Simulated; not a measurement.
# In4S8Mn2, LDA: a self-consistent calculation at fixed positions

Program: an electronic-structure code (development build), plane waves with its own PAW datasets. The cell is strained, with displaced atoms. It was generated, and needn't be a real material.

## Input

Lengths are in Å, energies in eV and positions fractional. Keys for the starting density, mixing and convergence are left out.

```yaml
crystal:
  lattice:
    - [0.089262, 5.439342, 5.468242]
    - [5.408663, 0.072286, 5.485219]
    - [5.416599, 5.464255, 0.06435]
  atoms:
    - { symbol: In, position: [0.63412, 0.631832, 0.618056] }
    - { symbol: In, position: [0.124439, 0.627907, 0.613112] }
    - { symbol: In, position: [0.605017, 0.63269, 0.131926] }
    - { symbol: In, position: [0.629018, 0.10867, 0.640639] }
    - { symbol: S, position: [0.383789, 0.386589, 0.361739] }
    - { symbol: S, position: [0.370176, 0.914192, 0.835917] }
    - { symbol: S, position: [0.360098, 0.406181, 0.855794] }
    - { symbol: S, position: [0.889066, 0.388128, 0.867392] }
    - { symbol: S, position: [0.89209, 0.367097, 0.374351] }
    - { symbol: S, position: [0.886497, 0.880524, 0.85279] }
    - { symbol: S, position: [0.383151, 0.844358, 0.395655] }
    - { symbol: S, position: [0.858439, 0.885716, 0.375661] }
    - { symbol: Mn, position: [0.003429, 0.980899, 0.021909] }
    - { symbol: Mn, position: [0.272429, 0.253782, 0.253819] }
kpoints:
  mp_grid: { grid: [3, 3, 3], shift: [0.0, 0.5, 0.5] }
magnetization:
  spin_polarized: false
scf:
  occupations: { method: fermi_dirac }
  lower_state_search: "off"
hamiltonian:
  pseudopotentials: { kind: paw }
  xc: lda
basis:
  ecutwfc: 420
```

## Result

- Free energy: -36469.7135 eV per cell, -2604.9795 eV per atom (its zero depends on the PAW datasets)
- Energy extrapolated to zero smearing: -36469.4050 eV per cell
- Valence electrons: 130
- k-points at the start of the run: 14
- Spin: not polarised

Electrons near each atom are the smooth valence density's integral over a sphere (radii in Å: In 1.40, S 1.32, Mn 1.40). The spheres may overlap, only waves up to 11 Å⁻¹ are summed, and the values aren't ionic charges.

| Atom | Electrons |
|---|---|
| In 1 | 11.42 |
| In 2 | 11.48 |
| In 3 | 11.38 |
| In 4 | 11.46 |
| S 5 | 5.33 |
| S 6 | 5.29 |
| S 7 | 5.21 |
| S 8 | 5.19 |
| S 9 | 5.18 |
| S 10 | 5.23 |
| S 11 | 5.28 |
| S 12 | 5.35 |
| Mn 13 | 14.37 |
| Mn 14 | 14.28 |

Long-wave Fourier components of the smooth valence density, as its integral over the cell times exp(-iG·r), in electrons:

| h k l | d, Å | Re | Im |
|---|---|---|---|
| 1 1 1 | 6.333 | 0.91 | -4.30 |
| 0 0 1 | 6.234 | -5.24 | 1.75 |
| 0 1 0 | 6.221 | -1.58 | 5.84 |
| 1 0 0 | 6.194 | -3.61 | 0.95 |
| 1 1 0 | 5.444 | -0.79 | 3.60 |
| 1 0 1 | 5.415 | -0.30 | 0.30 |
| 0 1 1 | 5.367 | 0.21 | 0.41 |
| 2 1 1 | 3.856 | 22.6 | -2.17 |
| 1 2 1 | 3.851 | 23.2 | -2.30 |
| 1 1 2 | 3.846 | 22.7 | -5.50 |
| 0 1 -1 | 3.823 | 22.9 | -2.42 |
| 1 0 -1 | 3.794 | 23.1 | -1.65 |
| 1 -1 0 | 3.778 | 23.0 | 1.43 |
| 2 2 1 | 3.304 | 16.5 | -20.7 |

This state isn't known to be the ground state.
